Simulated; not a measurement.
# Ga3Dy, r2SCAN: a self-consistent calculation at fixed positions

Program: an electronic-structure code (development build), plane waves with its own PAW datasets. The cell is strained, with displaced atoms. It was generated, and needn't be a real material.

## Input

Lengths are in Å, energies in eV and positions fractional. Keys for the starting density, mixing and convergence are left out.

```yaml
crystal:
  lattice:
    - [4.174394, -0.049739, 0.024911]
    - [-0.049739, 4.231641, -0.045892]
    - [0.024911, -0.045892, 4.237352]
  atoms:
    - { symbol: Ga, position: [0.931509, 0.476174, 0.480751] }
    - { symbol: Ga, position: [0.50704, 0.948335, 0.552048] }
    - { symbol: Ga, position: [0.511756, 0.454795, 0.028103] }
    - { symbol: Dy, position: [0.025511, 0.058254, 0.975363] }
kpoints:
  mp_grid: { grid: [4, 4, 4], shift: [0.5, 0.0, 0.0] }
magnetization:
  spin_polarized: false
scf:
  occupations: { method: fermi_dirac }
  lower_state_search: standard
hamiltonian:
  pseudopotentials: { kind: paw }
  xc: r2scan
basis:
  ecutwfc: 500
```

## Result

- Free energy: -21985.3796 eV per cell, -5496.3449 eV per atom (its zero depends on the PAW datasets)
- Energy extrapolated to zero smearing: -21985.2374 eV per cell
- Valence electrons: 59
- k-points at the start of the run: 32
- Spin: not polarised

Electrons near each atom are the smooth valence density's integral over a sphere (radii in Å: Ga 1.40, Dy 1.40). The spheres may overlap, only waves up to 11 Å⁻¹ are summed, and the values aren't ionic charges.

| Atom | Electrons |
|---|---|
| Ga 1 | 12.12 |
| Ga 2 | 12.07 |
| Ga 3 | 12.15 |
| Dy 4 | 18.09 |

Long-wave Fourier components of the smooth valence density, as its integral over the cell times exp(-iG·r), in electrons:

| h k l | d, Å | Re | Im |
|---|---|---|---|
| 0 0 1 | 4.236 | 5.12 | 2.68 |
| 0 1 0 | 4.230 | 3.77 | -6.76 |
| 1 0 0 | 4.173 | 3.68 | 3.17 |
| 0 1 -1 | 3.026 | 4.65 | -15.7 |
| 1 -1 0 | 3.006 | 3.60 | 0.16 |
| 1 0 1 | 2.990 | 4.47 | -5.87 |
| 0 1 1 | 2.962 | 2.83 | -1.15 |
| 1 0 -1 | 2.956 | 2.89 | -5.01 |
| 1 1 0 | 2.937 | 3.31 | -11.8 |
| 1 -1 1 | 2.479 | 30.7 | -2.37 |
| 1 -1 -1 | 2.425 | 34.1 | 0.03 |
| 1 1 -1 | 2.421 | 29.2 | 4.50 |
| 1 1 1 | 2.406 | 31.6 | 1.25 |
| 0 0 2 | 2.118 | 28.3 | -2.39 |

This state isn't known to be the ground state.
